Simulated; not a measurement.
# La6S4Ge6, r2SCAN: a self-consistent calculation at fixed positions

Program: an electronic-structure code (development build), plane waves with its own PAW datasets. The cell is a known structure type with other elements put in, at an estimated volume. It was generated, and needn't be a real material.

## Input

Lengths are in Å, energies in eV and positions fractional. Keys for the starting density, mixing and convergence are left out.

```yaml
crystal:
  lattice:
    - [0.0, 4.186295, 0.0]
    - [8.791024, -2.093147, 0.0]
    - [1.501269, 0.0, -10.354061]
  atoms:
    - { symbol: La, position: [0.38276, 0.76552, 0.49116] }
    - { symbol: La, position: [0.61724, 0.23448, 0.50884] }
    - { symbol: La, position: [0.68382, 0.36764, 0.85206] }
    - { symbol: La, position: [0.31618, 0.63236, 0.14794] }
    - { symbol: La, position: [0.46772, 0.93544, 0.83106] }
    - { symbol: La, position: [0.53228, 0.06456, 0.16894] }
    - { symbol: S, position: [0.77366, 0.54732, 0.6072] }
    - { symbol: S, position: [0.22634, 0.45268, 0.3928] }
    - { symbol: Ge, position: [0.0701, 0.1402, 0.95568] }
    - { symbol: Ge, position: [0.9299, 0.8598, 0.04432] }
    - { symbol: S, position: [0.299, 0.598, 0.87255] }
    - { symbol: S, position: [0.701, 0.402, 0.12745] }
    - { symbol: Ge, position: [0.97609, 0.95218, 0.61666] }
    - { symbol: Ge, position: [0.02391, 0.04782, 0.38334] }
    - { symbol: Ge, position: [0.09574, 0.19148, 0.71862] }
    - { symbol: Ge, position: [0.90426, 0.80852, 0.28138] }
kpoints:
  mp_grid: { grid: [5, 2, 2], shift: [0.0, 0.0, 0.0] }
magnetization:
  spin_polarized: false
scf:
  occupations: { method: fermi_dirac }
  lower_state_search: "off"
hamiltonian:
  pseudopotentials: { kind: paw }
  xc: r2scan
basis:
  ecutwfc: 500
```

## Result

- Free energy: -67048.6010 eV per cell, -4190.5376 eV per atom (its zero depends on the PAW datasets)
- Energy extrapolated to zero smearing: -67048.4925 eV per cell
- Valence electrons: 174
- k-points at the start of the run: 12
- Spin: not polarised

Electrons near each atom are the smooth valence density's integral over a sphere (radii in Å: La 1.40, S 1.32, Ge 1.40). The spheres may overlap, only waves up to 11 Å⁻¹ are summed, and the values aren't ionic charges.

| Atom | Electrons |
|---|---|
| La 1 | 8.20 |
| La 2 | 8.20 |
| La 3 | 8.24 |
| La 4 | 8.24 |
| La 5 | 8.28 |
| La 6 | 8.28 |
| S 7 | 5.29 |
| S 8 | 5.29 |
| Ge 9 | 13.26 |
| Ge 10 | 13.26 |
| S 11 | 5.33 |
| S 12 | 5.33 |
| Ge 13 | 13.20 |
| Ge 14 | 13.20 |
| Ge 15 | 13.25 |
| Ge 16 | 13.25 |

Long-wave Fourier components of the smooth valence density, as its integral over the cell times exp(-iG·r), in electrons:

| h k l | d, Å | Re | Im |
|---|---|---|---|
| 0 0 1 | 10.354 | 1.40 | 0.00 |
| 0 1 0 | 8.700 | 38.7 | 0.00 |
| 0 1 1 | 7.188 | 19.8 | 0.00 |
| 0 1 -1 | 6.235 | -25.8 | 0.00 |
| 0 0 2 | 5.177 | 5.25 | 0.00 |
| 0 1 2 | 4.759 | 12.1 | 0.00 |
| 0 2 0 | 4.350 | 2.42 | 0.00 |
| 0 2 1 | 4.233 | 0.78 | 0.00 |
| 0 1 -2 | 4.192 | -5.52 | 0.00 |
| 1 0 0 | 4.070 | 34.1 | 0.00 |
| 1 -1 0 | 4.070 | 34.1 | 0.00 |
| 1 0 1 | 3.832 | 3.44 | 0.00 |
| 1 -1 -1 | 3.832 | 3.44 | 0.00 |
| 0 2 -1 | 3.820 | -7.31 | 0.00 |

This state isn't known to be the ground state.
